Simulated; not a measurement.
# Ba2O6MnW, revPBE: a self-consistent calculation at fixed positions

Program: an electronic-structure code (development build), plane waves with its own PAW datasets. The cell is strained, with displaced atoms. It was generated, and needn't be a real material.

## Input

Lengths are in Å, energies in eV and positions fractional. Keys for the starting density, mixing and convergence are left out.

```yaml
crystal:
  lattice:
    - [0.009039, 4.088909, 4.116125]
    - [4.328041, 0.058712, 4.066452]
    - [4.363976, 4.075172, 0.022777]
  atoms:
    - { symbol: Ba, position: [0.240742, 0.268975, 0.197933] }
    - { symbol: Ba, position: [0.760232, 0.743031, 0.725476] }
    - { symbol: O, position: [0.757001, 0.223097, 0.258155] }
    - { symbol: O, position: [0.255016, 0.740632, 0.256371] }
    - { symbol: O, position: [0.251998, 0.733657, 0.750096] }
    - { symbol: O, position: [0.741752, 0.239297, 0.772802] }
    - { symbol: O, position: [0.249842, 0.274248, 0.757219] }
    - { symbol: O, position: [0.700262, 0.760885, 0.257385] }
    - { symbol: Mn, position: [0.932064, 0.049325, 0.99056] }
    - { symbol: W, position: [0.487629, 0.513652, 0.525126] }
kpoints:
  mp_grid: { grid: [4, 4, 4], shift: [0.0, 0.0, 0.0] }
magnetization:
  spin_polarized: false
scf:
  occupations: { method: tetrahedron }
  lower_state_search: "off"
hamiltonian:
  pseudopotentials: { kind: paw }
  xc: revpbe
basis:
  ecutwfc: 420
```

## Result

- Free energy: -29626.7464 eV per cell, -2962.6746 eV per atom (its zero depends on the PAW datasets)
- Valence electrons: 85
- k-points at the start of the run: 36
- Spin: not polarised

Electrons near each atom are the smooth valence density's integral over a sphere (radii in Å: Ba 1.40, O 0.95, Mn 1.40, W 1.40). The spheres may overlap, only waves up to 11 Å⁻¹ are summed, and the values aren't ionic charges.

| Atom | Electrons |
|---|---|
| Ba 1 | 7.43 |
| Ba 2 | 7.40 |
| O 3 | 5.62 |
| O 4 | 5.62 |
| O 5 | 5.69 |
| O 6 | 5.83 |
| O 7 | 5.70 |
| O 8 | 5.72 |
| Mn 9 | 15.27 |
| W 10 | 12.99 |

Long-wave Fourier components of the smooth valence density, as the integral over the cell of the density times exp(-iG·r), in electrons:

| h k l | d, Å | Re | Im |
|---|---|---|---|
| 1 1 1 | 4.831 | -0.74 | 3.58 |
| 1 0 0 | 4.817 | -0.03 | 4.05 |
| 0 0 1 | 4.791 | 3.74 | 2.44 |
| 0 1 0 | 4.738 | 0.67 | -2.81 |
| 0 1 1 | 4.341 | 20.6 | -10.9 |
| 1 1 0 | 4.079 | 21.1 | 3.18 |
| 1 0 1 | 4.052 | 19.8 | 3.76 |
| 1 0 -1 | 2.983 | 14.3 | 2.92 |
| 1 1 2 | 2.978 | 13.7 | 3.07 |
| 1 2 1 | 2.963 | 15.2 | -2.68 |
| 1 -1 0 | 2.946 | 11.9 | 12.6 |
| 2 1 1 | 2.901 | 13.3 | 5.69 |
| 0 1 -1 | 2.849 | 13.3 | -4.22 |
| 0 1 2 | 2.593 | 4.57 | 0.29 |

This state isn't known to be the ground state. Spin polarisation was switched off, and a magnetic state may lie much lower.
